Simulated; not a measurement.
# NbSb6Ba2Tb, r2SCAN: a self-consistent calculation at fixed positions

Program: an electronic-structure code (development build), plane waves with its own PAW datasets. The cell is a known structure type with other elements put in, at an estimated volume. It was generated, and needn't be a real material.

## Input

Lengths are in Å, energies in eV and positions fractional. Keys for the starting density, mixing and convergence are left out.

```yaml
crystal:
  lattice:
    - [0.0, 7.174348, 0.0]
    - [7.174348, 0.0, 0.0]
    - [3.587174, 3.587174, -5.084234]
  atoms:
    - { symbol: Nb, position: [0.5, 0.5, 0.0] }
    - { symbol: Sb, position: [0.292, 0.242, 0.0] }
    - { symbol: Sb, position: [0.242, 0.708, 0.0] }
    - { symbol: Sb, position: [0.708, 0.758, 0.0] }
    - { symbol: Sb, position: [0.758, 0.292, 0.0] }
    - { symbol: Ba, position: [0.75, 0.25, 0.5] }
    - { symbol: Ba, position: [0.25, 0.75, 0.5] }
    - { symbol: Sb, position: [0.271, 0.271, 0.458] }
    - { symbol: Sb, position: [0.729, 0.729, 0.542] }
    - { symbol: Tb, position: [0.0, 0.0, 0.0] }
kpoints:
  mp_grid: { grid: [3, 3, 4], shift: [0.0, 0.0, 0.5] }
magnetization:
  spin_polarized: false
scf:
  occupations: { method: fermi_dirac }
  lower_state_search: standard
hamiltonian:
  pseudopotentials: { kind: paw }
  xc: r2scan
basis:
  ecutwfc: 500
```

## Result

- Free energy: -65436.5126 eV per cell, -6543.6513 eV per atom (its zero depends on the PAW datasets)
- Energy extrapolated to zero smearing: -65436.4195 eV per cell
- Valence electrons: 142
- k-points at the start of the run: 18
- Spin: not polarised

Electrons near each atom are the smooth valence density's integral over a sphere (radii in Å: Nb 1.40, Sb 1.40, Ba 1.40, Tb 1.40). The spheres may overlap, only waves up to 11 Å⁻¹ are summed, and the values aren't ionic charges.

| Atom | Electrons |
|---|---|
| Nb 1 | 12.86 |
| Sb 2 | 13.43 |
| Sb 3 | 13.44 |
| Sb 4 | 13.43 |
| Sb 5 | 13.44 |
| Ba 6 | 7.39 |
| Ba 7 | 7.39 |
| Sb 8 | 13.45 |
| Sb 9 | 13.45 |
| Tb 10 | 17.32 |

Long-wave Fourier components of the smooth valence density, as its integral over the cell times exp(-iG·r), in electrons:

| h k l | d, Å | Re | Im |
|---|---|---|---|
| 0 1 0 | 5.862 | -3.20 | 0.00 |
| 0 1 1 | 5.862 | -3.20 | 0.00 |
| 1 0 0 | 5.862 | -3.20 | 0.00 |
| 1 0 1 | 5.862 | -3.20 | 0.00 |
| 0 0 1 | 5.084 | 38.1 | 0.00 |
| 1 1 1 | 5.073 | 36.6 | 0.00 |
| 1 -1 0 | 5.073 | 36.6 | 0.00 |
| 1 1 0 | 3.591 | 10.2 | 0.00 |
| 1 1 2 | 3.591 | 10.2 | 0.00 |
| 1 -1 1 | 3.591 | 10.2 | 0.00 |
| 1 -1 -1 | 3.591 | 10.2 | 0.00 |
| 0 2 1 | 3.587 | 12.9 | 0.00 |
| 2 0 1 | 3.587 | 12.9 | 0.00 |
| 0 1 2 | 3.065 | 7.74 | 0.00 |

This state isn't known to be the ground state.
